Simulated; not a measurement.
# Cd2W2O8, PBEsol: a self-consistent calculation at fixed positions

Program: an electronic-structure code (development build), plane waves with its own PAW datasets. The cell is strained, with displaced atoms. It was generated, and needn't be a real material.

## Input

Lengths are in Å, energies in eV and positions fractional. Keys for the starting density, mixing and convergence are left out.

```yaml
crystal:
  lattice:
    - [-0.062928, 5.31392, -0.003355]
    - [4.976493, -0.062928, -0.004423]
    - [2.461571, 2.629128, -5.259643]
  atoms:
    - { symbol: Cd, position: [0.374889, 0.122672, 0.754468] }
    - { symbol: Cd, position: [0.631983, 0.877347, 0.252589] }
    - { symbol: W, position: [0.887468, 0.628229, 0.739168] }
    - { symbol: W, position: [0.127813, 0.370367, 0.246526] }
    - { symbol: O, position: [0.948508, 0.252479, 0.923085] }
    - { symbol: O, position: [0.762754, 0.131176, 0.429696] }
    - { symbol: O, position: [0.635336, 0.823457, 0.913492] }
    - { symbol: O, position: [0.311607, 0.442917, 0.422982] }
    - { symbol: O, position: [0.054324, 0.746347, 0.071124] }
    - { symbol: O, position: [0.234221, 0.86763, 0.562161] }
    - { symbol: O, position: [0.367313, 0.187062, 0.079148] }
    - { symbol: O, position: [0.687011, 0.558836, 0.568242] }
kpoints:
  mp_grid: { grid: [4, 4, 4], shift: [0.5, 0.0, 0.0] }
magnetization:
  spin_polarized: false
scf:
  occupations: { method: fermi_dirac }
  lower_state_search: "off"
hamiltonian:
  pseudopotentials: { kind: paw }
  xc: pbesol
basis:
  ecutwfc: 420
```

## Result

- Free energy: -41367.1638 eV per cell, -3447.2637 eV per atom (its zero depends on the PAW datasets)
- Energy extrapolated to zero smearing: -41367.1638 eV per cell
- Valence electrons: 116
- k-points at the start of the run: 32
- Spin: not polarised

Electrons near each atom are the smooth valence density's integral over a sphere (radii in Å: Cd 1.40, W 1.40, O 0.95). The spheres may overlap, only waves up to 11 Å⁻¹ are summed, and the values aren't ionic charges.

| Atom | Electrons |
|---|---|
| Cd 1 | 18.91 |
| Cd 2 | 18.93 |
| W 3 | 13.15 |
| W 4 | 13.23 |
| O 5 | 5.68 |
| O 6 | 5.70 |
| O 7 | 5.66 |
| O 8 | 5.68 |
| O 9 | 5.68 |
| O 10 | 5.75 |
| O 11 | 5.74 |
| O 12 | 5.68 |

Long-wave Fourier components of the smooth valence density, as its integral over the cell times exp(-iG·r), in electrons:

| h k l | d, Å | Re | Im |
|---|---|---|---|
| 0 0 1 | 5.256 | -0.83 | -0.16 |
| 1 0 1 | 4.744 | 9.66 | -1.01 |
| 1 0 0 | 4.739 | -8.32 | -0.21 |
| 0 1 1 | 4.500 | 10.1 | -1.18 |
| 0 1 0 | 4.494 | 11.3 | -0.12 |
| 1 -1 0 | 3.677 | 0.84 | 0.19 |
| 1 1 1 | 3.588 | -0.03 | 0.08 |
| 1 -1 -1 | 3.013 | -38.5 | 1.44 |
| 1 -1 1 | 3.012 | 39.3 | -1.20 |
| 1 1 2 | 2.966 | 41.0 | -1.18 |
| 1 1 0 | 2.960 | -39.1 | 1.62 |
| 1 0 2 | 2.927 | 1.33 | -1.97 |
| 1 0 -1 | 2.923 | -0.78 | -1.15 |
| 0 1 2 | 2.867 | -0.73 | 2.32 |

This state isn't known to be the ground state.
